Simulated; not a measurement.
# TmPd, a composed functional: a self-consistent calculation at fixed positions

Program: an electronic-structure code (development build), plane waves with its own PAW datasets. The cell is a known structure type with other elements put in, at an estimated volume. It was generated, and needn't be a real material.

## Input

Lengths are in Å, energies in eV and positions fractional. Keys for the starting density, mixing and convergence are left out.

```yaml
crystal:
  lattice:
    - [3.327977, 0.0, 0.0]
    - [0.0, 3.327977, 0.0]
    - [0.0, 0.0, 3.327977]
  atoms:
    - { symbol: Tm, position: [0.5, 0.5, 0.5] }
    - { symbol: Pd, position: [0.0, 0.0, 0.0] }
kpoints:
  mp_grid: { grid: [5, 5, 5], shift: [0.5, 0.5, 0.5] }
magnetization:
  spin_polarized: false
scf:
  occupations: { method: fermi_dirac }
  lower_state_search: "off"
hamiltonian:
  pseudopotentials: { kind: paw }
  xc: { exchange: { rpw86: 0.27, slater: 0.73 }, correlation: pbe }
basis:
  ecutwfc: 420
```

## Result

- Free energy: -19558.9388 eV per cell, -9779.4694 eV per atom (its zero depends on the PAW datasets)
- Energy extrapolated to zero smearing: -19558.7402 eV per cell
- Valence electrons: 41
- k-points at the start of the run: 10
- Spin: not polarised

Electrons near each atom are the smooth valence density's integral over a sphere (radii in Å: Tm 1.40, Pd 1.40). The spheres may overlap, only waves up to 11 Å⁻¹ are summed, and the values aren't ionic charges.

| Atom | Electrons |
|---|---|
| Tm 1 | 21.04 |
| Pd 2 | 17.34 |

Long-wave Fourier components of the smooth valence density, as its integral over the cell times exp(-iG·r), in electrons:

| h k l | d, Å | Re | Im |
|---|---|---|---|
| 0 0 1 | 3.328 | -4.09 | 0.00 |
| 0 1 0 | 3.328 | -4.09 | 0.00 |
| 1 0 0 | 3.328 | -4.09 | 0.00 |
| 0 1 1 | 2.353 | 22.5 | 0.00 |
| 0 1 -1 | 2.353 | 22.5 | 0.00 |
| 1 0 1 | 2.353 | 22.5 | 0.00 |
| 1 0 -1 | 2.353 | 22.5 | 0.00 |
| 1 1 0 | 2.353 | 22.5 | 0.00 |
| 1 -1 0 | 2.353 | 22.5 | 0.00 |
| 1 1 1 | 1.921 | -4.29 | 0.00 |
| 1 1 -1 | 1.921 | -4.29 | 0.00 |
| 1 -1 1 | 1.921 | -4.29 | 0.00 |
| 1 -1 -1 | 1.921 | -4.29 | 0.00 |
| 0 0 2 | 1.664 | 14.7 | 0.00 |

This state isn't known to be the ground state.
